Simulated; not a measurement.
# Y2K2S4, PBE: a self-consistent calculation at fixed positions

Program: an electronic-structure code (development build), plane waves with its own PAW datasets. The cell is strained, with displaced atoms. It was generated, and needn't be a real material.

## Input

Lengths are in Å, energies in eV and positions fractional. Keys for the starting density, mixing and convergence are left out.

```yaml
crystal:
  lattice:
    - [5.886055, 3.389736, -0.035591]
    - [-2.067891, 3.573113, 0.021454]
    - [0.0012, -2.336443, 7.029273]
  atoms:
    - { symbol: "Y", position: [0.245374, 0.777675, 0.525238] }
    - { symbol: "Y", position: [0.759024, 0.270954, 0.474982] }
    - { symbol: K, position: [0.969242, 0.047088, 0.007094] }
    - { symbol: K, position: [0.510701, 0.48134, 0.012919] }
    - { symbol: S, position: [0.091794, 0.30125, 0.635412] }
    - { symbol: S, position: [0.612804, 0.822039, 0.70375] }
    - { symbol: S, position: [0.38739, 0.127169, 0.290488] }
    - { symbol: S, position: [0.886674, 0.690172, 0.298297] }
kpoints:
  mp_grid: { grid: [3, 5, 3], shift: [0.0, 0.5, 0.5] }
magnetization:
  spin_polarized: false
scf:
  occupations: { method: fermi_dirac }
  lower_state_search: "off"
hamiltonian:
  pseudopotentials: { kind: paw }
  xc: pbe
basis:
  ecutwfc: 420
```

## Result

- Free energy: -14394.5330 eV per cell, -1799.3166 eV per atom (its zero depends on the PAW datasets)
- Energy extrapolated to zero smearing: -14394.5330 eV per cell
- Valence electrons: 64
- k-points at the start of the run: 23
- Spin: not polarised

Electrons near each atom are the smooth valence density's integral over a sphere (radii in Å: Y 1.40, K 1.40, S 1.32). The spheres may overlap, only waves up to 11 Å⁻¹ are summed, and the values aren't ionic charges.

| Atom | Electrons |
|---|---|
| Y 1 | 9.02 |
| Y 2 | 9.05 |
| K 3 | 7.88 |
| K 4 | 7.88 |
| S 5 | 5.66 |
| S 6 | 5.41 |
| S 7 | 5.38 |
| S 8 | 5.50 |

Long-wave Fourier components of the smooth valence density, as the integral over the cell of the density times exp(-iG·r), in electrons:

| h k l | d, Å | Re | Im |
|---|---|---|---|
| 0 0 1 | 7.034 | -10.6 | -2.17 |
| 1 0 0 | 6.695 | 0.93 | 2.59 |
| 1 0 -1 | 5.319 | -4.13 | 2.73 |
| 1 0 1 | 4.485 | -0.96 | 2.18 |
| 0 1 0 | 3.973 | 1.83 | -1.94 |
| 0 1 -1 | 3.950 | 1.65 | -1.40 |
| 0 0 2 | 3.517 | 14.0 | -3.14 |
| 1 -1 0 | 3.491 | 1.26 | -0.07 |
| 1 1 -1 | 3.474 | -0.76 | 2.48 |
| 1 0 -2 | 3.356 | 6.67 | 0.68 |
| 2 0 0 | 3.347 | 1.82 | 1.92 |
| 1 1 0 | 3.347 | 11.1 | -3.78 |
| 1 -1 1 | 3.334 | 9.55 | 1.92 |
| 2 0 -1 | 3.243 | 9.31 | 2.20 |

This state isn't known to be the ground state.
